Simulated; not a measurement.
# La2Si2Y, a composed functional: a self-consistent calculation at fixed positions

Program: an electronic-structure code (development build), plane waves with its own PAW datasets. The cell is a known structure type with other elements put in, at an estimated volume. It was generated, and needn't be a real material.

## Input

Lengths are in Å, energies in eV and positions fractional. Keys for the starting density, mixing and convergence are left out.

```yaml
crystal:
  lattice:
    - [0.0, 4.517031, 0.0]
    - [4.517031, 0.0, 0.0]
    - [2.258516, 2.258516, -5.914104]
  atoms:
    - { symbol: La, position: [0.75, 0.25, 0.5] }
    - { symbol: La, position: [0.25, 0.75, 0.5] }
    - { symbol: Si, position: [0.378, 0.378, 0.244] }
    - { symbol: Si, position: [0.622, 0.622, 0.756] }
    - { symbol: "Y", position: [0.0, 0.0, 0.0] }
kpoints:
  mp_grid: { grid: [3, 3, 2], shift: [0, 0, 0] }
magnetization:
  spin_polarized: false
scf:
  occupations: { method: fermi_dirac }
hamiltonian:
  pseudopotentials: { kind: paw }
  xc: { exchange: pbe, correlation: pbe, exx: { coeff: 0.142 } }
basis:
  ecutwfc: 420
```

## Result

The hybrid ran on the mesh above. Its free energy and density were then corrected to a 4×4×3 mesh, by adding the change that a PBE run showed between the two meshes.

- Free energy: -17625.1782 eV per cell, -3525.0356 eV per atom (its zero depends on the PAW datasets)
- Valence electrons: 41
- k-points at the start of the run: 8
- Spin: not polarised

Electrons near each atom are the smooth valence density's integral over a sphere (radii in Å: La 1.40, Si 1.40, Y 1.40). The spheres may overlap, only waves up to 11 Å⁻¹ are summed, and the values aren't ionic charges.

| Atom | Electrons |
|---|---|
| La 1 | 8.63 |
| La 2 | 8.63 |
| Si 3 | 3.51 |
| Si 4 | 3.51 |
| Y 5 | 8.68 |

Long-wave Fourier components of the smooth valence density, as its integral over the cell times exp(-iG·r), in electrons:

| h k l | d, Å | Re | Im |
|---|---|---|---|
| 0 0 1 | 5.914 | -7.66 | 0.00 |
| 0 1 1 | 4.220 | 3.95 | 0.00 |
| 1 0 1 | 4.220 | 3.95 | 0.00 |
| 0 1 0 | 4.220 | 3.96 | 0.00 |
| 1 0 0 | 4.220 | 3.96 | 0.00 |
| 1 1 1 | 3.194 | -0.77 | 0.00 |
| 1 -1 0 | 3.194 | -0.74 | 0.00 |
| 0 1 2 | 2.970 | 6.63 | 0.00 |
| 0 1 -1 | 2.970 | 6.65 | 0.00 |
| 1 0 2 | 2.970 | 6.63 | 0.00 |
| 1 0 -1 | 2.970 | 6.65 | 0.00 |
| 0 0 2 | 2.957 | 10.6 | 0.00 |
| 1 1 0 | 2.810 | 11.8 | 0.00 |
| 1 1 2 | 2.810 | 11.7 | 0.00 |

This state isn't known to be the ground state.
